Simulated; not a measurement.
# Na2PdCl4, a composed functional: a self-consistent calculation at fixed positions

Program: an electronic-structure code (development build), plane waves with its own PAW datasets. The cell is a known structure type with other elements put in, at an estimated volume. It was generated, and needn't be a real material.

## Input

Lengths are in Å, energies in eV and positions fractional. Keys for the starting density, mixing and convergence are left out.

```yaml
crystal:
  lattice:
    - [6.807982, 0.0, 0.0]
    - [0.0, 6.807982, 0.0]
    - [0.0, 0.0, 4.295681]
  atoms:
    - { symbol: Na, position: [0.0, 0.5, 0.5] }
    - { symbol: Na, position: [0.5, 0.0, 0.5] }
    - { symbol: Pd, position: [0.0, 0.0, 0.0] }
    - { symbol: Cl, position: [0.221, 0.221, 0.0] }
    - { symbol: Cl, position: [0.779, 0.221, 0.0] }
    - { symbol: Cl, position: [0.779, 0.779, 0.0] }
    - { symbol: Cl, position: [0.221, 0.779, 0.0] }
kpoints:
  mp_grid: { grid: [2, 2, 3], shift: [0, 0, 0] }
magnetization:
  spin_polarized: false
scf:
  occupations: { method: fermi_dirac, width: 0.0142 }
hamiltonian:
  pseudopotentials: { kind: paw }
  xc:
    exchange: hjs_pbesol
    correlation: pbesol
    exx: { coeff: 0.305, omega: 0.281 }
basis:
  ecutwfc: 420
```

## Result

The hybrid ran on the mesh above. Its free energy and density were then corrected to a 3×3×4 mesh, by adding the change that a PBEsol run showed between the two meshes.

- Free energy: -14172.8757 eV per cell, -2024.6965 eV per atom (its zero depends on the PAW datasets)
- Valence electrons: 64
- k-points at the start of the run: 6
- Spin: not polarised

Electrons near each atom are the smooth valence density's integral over a sphere (radii in Å: Na 1.40, Pd 1.40, Cl 1.28). The spheres may overlap, only waves up to 11 Å⁻¹ are summed, and the values aren't ionic charges.

| Atom | Electrons |
|---|---|
| Na 1 | 8.07 |
| Na 2 | 8.07 |
| Pd 3 | 18.16 |
| Cl 4 | 6.40 |
| Cl 5 | 6.40 |
| Cl 6 | 6.40 |
| Cl 7 | 6.40 |

Long-wave Fourier components of the smooth valence density, as the integral over the cell of the density times exp(-iG·r), in electrons:

| h k l | d, Å | Re | Im |
|---|---|---|---|
| 0 1 0 | 6.808 | 20.8 | 0.00 |
| 1 0 0 | 6.808 | 20.8 | 0.00 |
| 1 1 0 | 4.814 | 0.34 | 0.00 |
| 1 -1 0 | 4.814 | 0.34 | 0.00 |
| 0 0 1 | 4.296 | 19.8 | 0.00 |
| 0 1 1 | 3.633 | 16.3 | 0.00 |
| 0 1 -1 | 3.633 | 16.3 | 0.00 |
| 1 0 1 | 3.633 | 16.3 | 0.00 |
| 1 0 -1 | 3.633 | 16.3 | 0.00 |
| 0 2 0 | 3.404 | 11.1 | 0.00 |
| 2 0 0 | 3.404 | 11.1 | 0.00 |
| 1 1 1 | 3.205 | 26.1 | 0.00 |
| 1 1 -1 | 3.205 | 26.1 | 0.00 |
| 1 -1 1 | 3.205 | 26.1 | 0.00 |

This state isn't known to be the ground state.
